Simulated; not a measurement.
# Mn4Sb3, PBE: a self-consistent calculation at fixed positions

Program: an electronic-structure code (development build), plane waves with its own PAW datasets. The cell is a crystal's, with a point defect. It was generated, and needn't be a real material.

## Input

Lengths are in Å, energies in eV and positions fractional. Keys for the starting density, mixing and convergence are left out.

```yaml
crystal:
  lattice:
    - [3.907097, 0.143192, -5.834838]
    - [-2.014861, 3.60658, -0.133059]
    - [4.361365, -0.022516, 6.161]
  atoms:
    - { symbol: Mn, position: [4.8e-05, 0.008913, 0.990264] }
    - { symbol: Mn, position: [0.471247, 0.997163, 0.509256] }
    - { symbol: Mn, position: [0.272711, 0.999179, 0.753638] }
    - { symbol: Mn, position: [0.751058, 0.976145, 0.242982] }
    - { symbol: Sb, position: [0.017086, 0.65674, 0.279764] }
    - { symbol: Sb, position: [0.455142, 0.305569, 0.199836] }
    - { symbol: Sb, position: [0.953811, 0.349807, 0.704298] }
kpoints:
  mp_grid: { grid: [3, 5, 3], shift: [0.0, 0.5, 0.5] }
magnetization:
  spin_polarized: false
scf:
  occupations: { method: fermi_dirac }
  lower_state_search: "off"
hamiltonian:
  pseudopotentials: { kind: paw }
  xc: pbe
basis:
  ecutwfc: 420
```

## Result

- Free energy: -35039.6160 eV per cell, -5005.6594 eV per atom (its zero depends on the PAW datasets)
- Energy extrapolated to zero smearing: -35039.2005 eV per cell
- Valence electrons: 105
- k-points at the start of the run: 23
- Spin: not polarised

Electrons near each atom are the smooth valence density's integral over a sphere (radii in Å: Mn 1.40, Sb 1.40). The spheres may overlap, only waves up to 11 Å⁻¹ are summed, and the values aren't ionic charges.

| Atom | Electrons |
|---|---|
| Mn 1 | 14.11 |
| Mn 2 | 13.98 |
| Mn 3 | 13.99 |
| Mn 4 | 14.24 |
| Sb 5 | 13.10 |
| Sb 6 | 13.05 |
| Sb 7 | 13.01 |

Long-wave Fourier components of the smooth valence density, as its integral over the cell times exp(-iG·r), in electrons:

| h k l | d, Å | Re | Im |
|---|---|---|---|
| 0 0 1 | 6.366 | -1.16 | -11.1 |
| 1 0 0 | 6.070 | 11.2 | -3.58 |
| 1 0 -1 | 5.982 | -1.71 | -8.16 |
| 0 1 -1 | 3.978 | -6.77 | -7.96 |
| 1 -1 0 | 3.824 | -8.56 | -11.4 |
| 1 0 1 | 3.635 | 31.4 | 7.85 |
| 0 1 0 | 3.634 | 30.7 | -7.99 |
| 1 0 -2 | 3.579 | -9.44 | -8.09 |
| 1 -1 1 | 3.541 | 29.2 | -10.5 |
| 2 0 -1 | 3.420 | 3.88 | 4.19 |
| 0 0 2 | 3.183 | -24.0 | -7.46 |
| 0 1 -2 | 3.162 | 23.5 | 1.46 |
| 1 1 -1 | 3.148 | -23.5 | 4.70 |
| 1 -1 -1 | 3.066 | 23.6 | 9.32 |

This state isn't known to be the ground state.
